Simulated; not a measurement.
# Sr4Pd4Tl2, a composed functional: a self-consistent calculation at fixed positions

Program: an electronic-structure code (development build), plane waves with its own PAW datasets. The cell is a known structure type with other elements put in, then strained and with its atoms displaced. It was generated, and needn't be a real material.

## Input

Lengths are in Å, energies in eV and positions fractional. Keys for the starting density, mixing and convergence are left out.

```yaml
crystal:
  lattice:
    - [-5.41734, 0.094243, 3.122501]
    - [5.462439, 0.008182, 3.200215]
    - [-0.041833, 7.982443, 3.293398]
  atoms:
    - { symbol: Sr, position: [0.303678, 0.63817, 0.098163] }
    - { symbol: Sr, position: [0.744711, 0.406756, 0.899096] }
    - { symbol: Sr, position: [0.399416, 0.571838, 0.60101] }
    - { symbol: Sr, position: [0.161597, 0.9962, 0.402124] }
    - { symbol: Pd, position: [0.738715, 0.072242, 0.24528] }
    - { symbol: Pd, position: [0.312753, 0.996583, 0.750629] }
    - { symbol: Pd, position: [0.829121, 0.998725, 0.744577] }
    - { symbol: Pd, position: [0.751735, 0.57107, 0.25561] }
    - { symbol: Tl, position: [0.000933, 0.995035, 0.996064] }
    - { symbol: Tl, position: [0.731096, 0.249725, 0.502598] }
kpoints:
  mp_grid: { grid: [2, 2, 2], shift: [0, 0, 0] }
magnetization:
  spin_polarized: false
scf:
  occupations: { method: fermi_dirac, width: 0.0635 }
hamiltonian:
  pseudopotentials: { kind: paw }
  xc:
    exchange: hjs_pbesol
    correlation: pbesol
    exx: { coeff: 0.233, omega: 0.224 }
basis:
  ecutwfc: 420
```

## Result

The hybrid ran on the mesh above. Its free energy and density were then corrected to a 4×4×3 mesh, by adding the change that a PBEsol run showed between the two meshes.

- Free energy: -64409.8079 eV per cell, -6440.9808 eV per atom (its zero depends on the PAW datasets)
- Valence electrons: 138
- k-points at the start of the run: 8
- Spin: not polarised

Electrons near each atom are the smooth valence density's integral over a sphere (radii in Å: Sr 1.40, Pd 1.40, Tl 1.40). The spheres may overlap, only waves up to 11 Å⁻¹ are summed, and the values aren't ionic charges.

| Atom | Electrons |
|---|---|
| Sr 1 | 7.98 |
| Sr 2 | 7.99 |
| Sr 3 | 7.99 |
| Sr 4 | 7.99 |
| Pd 5 | 17.29 |
| Pd 6 | 17.41 |
| Pd 7 | 17.31 |
| Pd 8 | 17.35 |
| Tl 9 | 11.53 |
| Tl 10 | 11.55 |

Long-wave Fourier components of the smooth valence density, as its integral over the cell times exp(-iG·r), in electrons:

| h k l | d, Å | Re | Im |
|---|---|---|---|
| 0 0 1 | 7.927 | -0.61 | 0.75 |
| 1 -1 0 | 5.439 | -0.35 | -2.66 |
| 0 1 1 | 5.229 | 4.79 | 31.3 |
| 1 0 1 | 5.196 | 33.0 | -4.00 |
| 0 1 0 | 5.163 | 31.4 | -4.75 |
| 1 0 0 | 5.080 | 4.90 | 30.4 |
| 1 -1 1 | 4.519 | 7.50 | 3.45 |
| 1 -1 -1 | 4.451 | 7.68 | -1.03 |
| 0 0 2 | 3.964 | -30.5 | -0.55 |
| 1 0 2 | 3.858 | -2.28 | -12.0 |
| 0 1 2 | 3.850 | -12.6 | 0.10 |
| 0 1 -1 | 3.772 | -1.24 | -13.2 |
| 1 0 -1 | 3.720 | -11.5 | -0.83 |
| 1 -1 2 | 3.228 | 18.6 | 0.83 |

This state isn't known to be the ground state.
